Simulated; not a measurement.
# Sc4Sn8, r2SCAN: a self-consistent calculation at fixed positions

Program: an electronic-structure code (development build), plane waves with its own PAW datasets. The cell is a crystal's, with a point defect. It was generated, and needn't be a real material.

## Input

Lengths are in Å, energies in eV and positions fractional. Keys for the starting density, mixing and convergence are left out.

```yaml
crystal:
  lattice:
    - [0.041641, 4.290044, 0.002361]
    - [4.428724, 0.041641, 0.049479]
    - [2.053778, 2.157185, -15.588372]
  atoms:
    - { symbol: Sc, position: [0.454431, 0.193476, 0.596876] }
    - { symbol: Sn, position: [0.203938, 0.461612, 0.093151] }
    - { symbol: Sc, position: [0.55554, 0.798764, 0.405603] }
    - { symbol: Sc, position: [0.790928, 0.543659, 0.903707] }
    - { symbol: Sn, position: [0.275073, 0.036751, 0.938296] }
    - { symbol: Sn, position: [0.022318, 0.277015, 0.431876] }
    - { symbol: Sn, position: [0.705943, 0.974823, 0.065117] }
    - { symbol: Sn, position: [0.975022, 0.699623, 0.565811] }
    - { symbol: Sn, position: [0.638144, 0.3735, 0.246754] }
    - { symbol: Sn, position: [0.366974, 0.609762, 0.7557] }
    - { symbol: Sc, position: [0.8794, 0.127466, 0.750567] }
    - { symbol: Sn, position: [0.136006, 0.887136, 0.24584] }
kpoints:
  mp_grid: { grid: [4, 4, 2], shift: [0.5, 0.5, 0.0] }
magnetization:
  spin_polarized: false
scf:
  occupations: { method: fermi_dirac }
  lower_state_search: "off"
hamiltonian:
  pseudopotentials: { kind: paw }
  xc: r2scan
basis:
  ecutwfc: 500
```

## Result

- Free energy: -56874.7349 eV per cell, -4739.5612 eV per atom (its zero depends on the PAW datasets)
- Energy extrapolated to zero smearing: -56874.6130 eV per cell
- Valence electrons: 156
- k-points at the start of the run: 16
- Spin: not polarised

Electrons near each atom are the smooth valence density's integral over a sphere (radii in Å: Sc 1.40, Sn 1.40). The spheres may overlap, only waves up to 11 Å⁻¹ are summed, and the values aren't ionic charges.

| Atom | Electrons |
|---|---|
| Sc 1 | 9.38 |
| Sn 2 | 12.22 |
| Sc 3 | 9.37 |
| Sc 4 | 9.41 |
| Sn 5 | 12.32 |
| Sn 6 | 12.29 |
| Sn 7 | 12.28 |
| Sn 8 | 12.29 |
| Sn 9 | 12.22 |
| Sn 10 | 12.32 |
| Sc 11 | 9.38 |
| Sn 12 | 12.22 |

Long-wave Fourier components of the smooth valence density, as the integral over the cell of the density times exp(-iG·r), in electrons:

| h k l | d, Å | Re | Im |
|---|---|---|---|
| 0 0 1 | 15.611 | 3.92 | -4.70 |
| 0 0 2 | 7.806 | 2.27 | -2.86 |
| 0 0 3 | 5.204 | -1.69 | -0.58 |
| 0 1 0 | 4.397 | 0.90 | -1.03 |
| 0 1 1 | 4.370 | 1.84 | -3.22 |
| 1 0 0 | 4.250 | 4.79 | -4.01 |
| 1 0 1 | 4.249 | -4.50 | -4.75 |
| 0 1 -1 | 4.108 | 6.33 | 1.85 |
| 0 1 2 | 4.041 | 6.97 | 0.89 |
| 1 0 -1 | 3.967 | -8.07 | -1.51 |
| 1 0 2 | 3.965 | 4.18 | 0.85 |
| 0 0 4 | 3.903 | 10.5 | -1.40 |
| 0 1 -2 | 3.651 | 8.06 | -2.33 |
| 0 1 3 | 3.573 | 9.63 | 2.08 |

This state isn't known to be the ground state.
